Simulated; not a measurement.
# CrS2AgSe, PBEsol with spin-orbit coupling: a self-consistent calculation at fixed positions

Program: an electronic-structure code (development build), plane waves with its own PAW datasets. The cell is a crystal's, with a point defect. It was generated, and needn't be a real material.

## Input

Lengths are in Å, energies in eV and positions fractional. Keys for the starting density, mixing and convergence are left out.

```yaml
crystal:
  lattice:
    - [3.823092, -0.103739, 0.056948]
    - [-2.001387, 3.319138, -0.022711]
    - [-1.830019, 1.153984, 7.451746]
  atoms:
    - { symbol: Cr, position: [0.964814, 0.006663, 0.011923], spin: 3, spin_axis: [-0.23584, 0.14872, 0.96034] }
    - { symbol: S, position: [0.717634, 0.363519, 0.176806] }
    - { symbol: S, position: [0.321188, 0.741272, 0.833775] }
    - { symbol: Ag, position: [0.143342, 0.829549, 0.474777] }
    - { symbol: Se, position: [0.394652, 0.462214, 0.247408] }
kpoints:
  mp_grid: { grid: [6, 6, 3], shift: [0.5, 0.0, 0.5] }
magnetization:
  noncollinear: true
  spin_orbit: true
scf:
  occupations: { method: fermi_dirac }
hamiltonian:
  pseudopotentials: { kind: paw_fr }
  xc: pbesol
basis:
  ecutwfc: 420
```

## Result

- Free energy: -18061.9574 eV per cell, -3612.3915 eV per atom (its zero depends on the PAW datasets)
- Energy extrapolated to zero smearing: -18061.9209 eV per cell
- Valence electrons: 61
- k-points at the start of the run: 108
- Spin: spinor wavefunctions
- Total spin moment of the cell: about (0.0, -2.3, 2.2) μB

Electrons near each atom are the smooth valence density's integral over a sphere (radii in Å: Cr 1.40, S 1.32, Ag 1.40, Se 1.40). The spheres may overlap, only waves up to 11 Å⁻¹ are summed, and the values aren't ionic charges. The spin moments are the program's own, under a smooth weight round each atom that overlaps its neighbours', so an atom can show some of a neighbour's spin and they needn't add up to the total.

| Atom | Electrons | Spin moment (x, y, z), μB |
|---|---|---|
| Cr 1 | 13.43 | 0.02, -2.01, 1.88 |
| S 2 | 6.83 | 0.00, -0.03, 0.03 |
| S 3 | 5.26 | 0.00, 0.01, -0.01 |
| Ag 4 | 18.01 | 0.00, -0.02, 0.01 |
| Se 5 | 16.30 | 0.00, -0.02, 0.02 |

Long-wave Fourier components of the smooth valence density, as its integral over the cell times exp(-iG·r), in electrons:

| h k l | d, Å | Re | Im |
|---|---|---|---|
| 0 0 1 | 7.476 | 0.72 | -18.6 |
| 0 0 2 | 3.738 | 8.01 | 2.84 |
| 1 -1 -1 | 3.327 | 13.2 | 25.6 |
| 1 -1 0 | 3.255 | 10.4 | -5.99 |
| 0 1 0 | 3.227 | 3.08 | 9.27 |
| 1 0 0 | 3.199 | 6.92 | -14.9 |
| 0 1 1 | 3.138 | -2.85 | -0.59 |
| 1 0 -1 | 3.072 | 4.12 | 5.72 |
| 1 -1 -2 | 2.862 | -5.01 | -8.29 |
| 1 0 1 | 2.826 | -3.40 | 17.1 |
| 0 1 -1 | 2.815 | 6.59 | -20.2 |
| 1 -1 1 | 2.729 | 11.7 | 3.10 |
| 0 1 2 | 2.645 | 18.0 | 13.3 |
| 1 0 -2 | 2.582 | 17.2 | -1.61 |

This state isn't known to be the ground state.
